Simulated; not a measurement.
# Pd4Mg4, a composed functional: a self-consistent calculation at fixed positions

Program: an electronic-structure code (development build), plane waves with its own PAW datasets. The cell is a known structure type with other elements put in, at an estimated volume. It was generated, and needn't be a real material.

## Input

Lengths are in Å, energies in eV and positions fractional. Keys for the starting density, mixing and convergence are left out.

```yaml
crystal:
  lattice:
    - [5.618641, 0.0, 0.0]
    - [0.0, 3.63212403, 0.0]
    - [0.0, 0.0, 5.97723579]
  atoms:
    - { symbol: Pd, position: [0.9995, 0.25, 0.1908] }
    - { symbol: Pd, position: [0.5005, 0.75, 0.6908] }
    - { symbol: Pd, position: [0.4995, 0.25, 0.3092] }
    - { symbol: Pd, position: [0.0005, 0.75, 0.8092] }
    - { symbol: Mg, position: [0.185, 0.25, 0.59] }
    - { symbol: Mg, position: [0.315, 0.75, 0.09] }
    - { symbol: Mg, position: [0.685, 0.25, 0.91] }
    - { symbol: Mg, position: [0.815, 0.75, 0.41] }
kpoints:
  mp_grid: { grid: [3, 5, 3], shift: [0.5, 0.5, 0.5] }
magnetization:
  spin_polarized: false
scf:
  occupations: { method: fermi_dirac }
  lower_state_search: "off"
hamiltonian:
  pseudopotentials: { kind: paw }
  xc: { exchange: { rpw86: 0.3, slater: 0.7 }, correlation: lyp }
basis:
  ecutwfc: 420
```

## Result

- Free energy: -35046.2823 eV per cell, -4380.7853 eV per atom (its zero depends on the PAW datasets)
- Energy extrapolated to zero smearing: -35046.2428 eV per cell
- Valence electrons: 112
- k-points at the start of the run: 12
- Spin: not polarised

Electrons near each atom are the smooth valence density's integral over a sphere (radii in Å: Pd 1.40, Mg 1.40). The spheres may overlap, only waves up to 11 Å⁻¹ are summed, and the values aren't ionic charges.

| Atom | Electrons |
|---|---|
| Pd 1 | 17.53 |
| Pd 2 | 17.53 |
| Pd 3 | 17.53 |
| Pd 4 | 17.53 |
| Mg 5 | 9.53 |
| Mg 6 | 9.53 |
| Mg 7 | 9.53 |
| Mg 8 | 9.53 |

Long-wave Fourier components of the smooth valence density, as the integral over the cell of the density times exp(-iG·r), in electrons:

| h k l | d, Å | Re | Im |
|---|---|---|---|
| 1 0 1 | 4.094 | 9.70 | 0.00 |
| 1 0 -1 | 4.094 | 9.70 | 0.00 |
| 0 1 1 | 3.104 | -29.2 | 0.00 |
| 0 1 -1 | 3.104 | 29.2 | 0.00 |
| 0 0 2 | 2.989 | -22.2 | 0.00 |
| 2 0 0 | 2.809 | 25.1 | 0.00 |
| 1 1 1 | 2.717 | 21.1 | 0.00 |
| 1 1 -1 | 2.717 | 21.1 | 0.00 |
| 1 -1 1 | 2.717 | -21.1 | 0.00 |
| 1 -1 -1 | 2.717 | -21.1 | 0.00 |
| 1 0 2 | 2.639 | -22.1 | 0.00 |
| 1 0 -2 | 2.639 | 22.1 | 0.00 |
| 2 0 1 | 2.542 | 10.6 | 0.00 |
| 2 0 -1 | 2.542 | -10.6 | 0.00 |

This state isn't known to be the ground state.
